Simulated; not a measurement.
# O6CoReSr2, PBE: a self-consistent calculation at fixed positions

Program: an electronic-structure code (development build), plane waves with its own PAW datasets. The cell is strained, with displaced atoms. It was generated, and needn't be a real material.

## Input

Lengths are in Å, energies in eV and positions fractional. Keys for the starting density, mixing and convergence are left out.

```yaml
crystal:
  lattice:
    - [0.014688, 5.736701, 0.012529]
    - [5.702081, 0.014688, 0.004109]
    - [2.855448, 2.86674, -4.096533]
  atoms:
    - { symbol: O, position: [0.23631, 0.290398, 0.988535] }
    - { symbol: O, position: [0.297719, 0.780466, 0.981458] }
    - { symbol: O, position: [0.761282, 0.702387, 0.012399] }
    - { symbol: O, position: [0.711913, 0.245188, 0.994315] }
    - { symbol: Co, position: [0.998918, 0.028511, 0.979075] }
    - { symbol: Re, position: [0.506389, 0.502752, 0.994513] }
    - { symbol: Sr, position: [0.738942, 0.239182, 0.509078] }
    - { symbol: Sr, position: [0.259764, 0.748015, 0.502166] }
    - { symbol: O, position: [0.262023, 0.265515, 0.464654] }
    - { symbol: O, position: [0.7412, 0.741496, 0.508393] }
kpoints:
  mp_grid: { grid: [4, 4, 5], shift: [0.5, 0.5, 0.0] }
magnetization:
  spin_polarized: false
scf:
  occupations: { method: fermi_dirac }
  lower_state_search: "off"
hamiltonian:
  pseudopotentials: { kind: paw }
  xc: pbe
basis:
  ecutwfc: 420
```

## Result

- Free energy: -26491.8150 eV per cell, -2649.1815 eV per atom (its zero depends on the PAW datasets)
- Energy extrapolated to zero smearing: -26491.6966 eV per cell
- Valence electrons: 88
- k-points at the start of the run: 40
- Spin: not polarised

Electrons near each atom are the smooth valence density's integral over a sphere (radii in Å: O 0.95, Co 1.39, Re 1.40, Sr 1.40). The spheres may overlap, only waves up to 11 Å⁻¹ are summed, and the values aren't ionic charges.

| Atom | Electrons |
|---|---|
| O 1 | 5.67 |
| O 2 | 5.65 |
| O 3 | 5.68 |
| O 4 | 5.73 |
| Co 5 | 16.48 |
| Re 6 | 14.44 |
| Sr 7 | 7.99 |
| Sr 8 | 7.98 |
| O 9 | 5.69 |
| O 10 | 5.65 |

Long-wave Fourier components of the smooth valence density, as its integral over the cell times exp(-iG·r), in electrons:

| h k l | d, Å | Re | Im |
|---|---|---|---|
| 1 0 0 | 4.712 | -0.09 | 0.62 |
| 1 0 1 | 4.693 | 2.45 | 1.82 |
| 0 1 0 | 4.686 | 1.13 | -2.52 |
| 0 1 1 | 4.680 | 1.39 | -0.97 |
| 0 0 1 | 4.105 | 22.4 | 2.56 |
| 1 1 1 | 4.054 | 21.8 | -1.01 |
| 1 -1 0 | 4.034 | 21.6 | 2.30 |
| 1 1 0 | 2.890 | 19.3 | -3.06 |
| 1 -1 -1 | 2.880 | 19.8 | 0.98 |
| 1 1 2 | 2.879 | 19.6 | -0.10 |
| 1 -1 1 | 2.874 | 18.7 | 1.21 |
| 2 0 1 | 2.868 | 21.0 | 1.53 |
| 0 2 1 | 2.851 | 20.6 | -1.60 |
| 1 0 -1 | 2.474 | 4.65 | -0.79 |

This state isn't known to be the ground state.
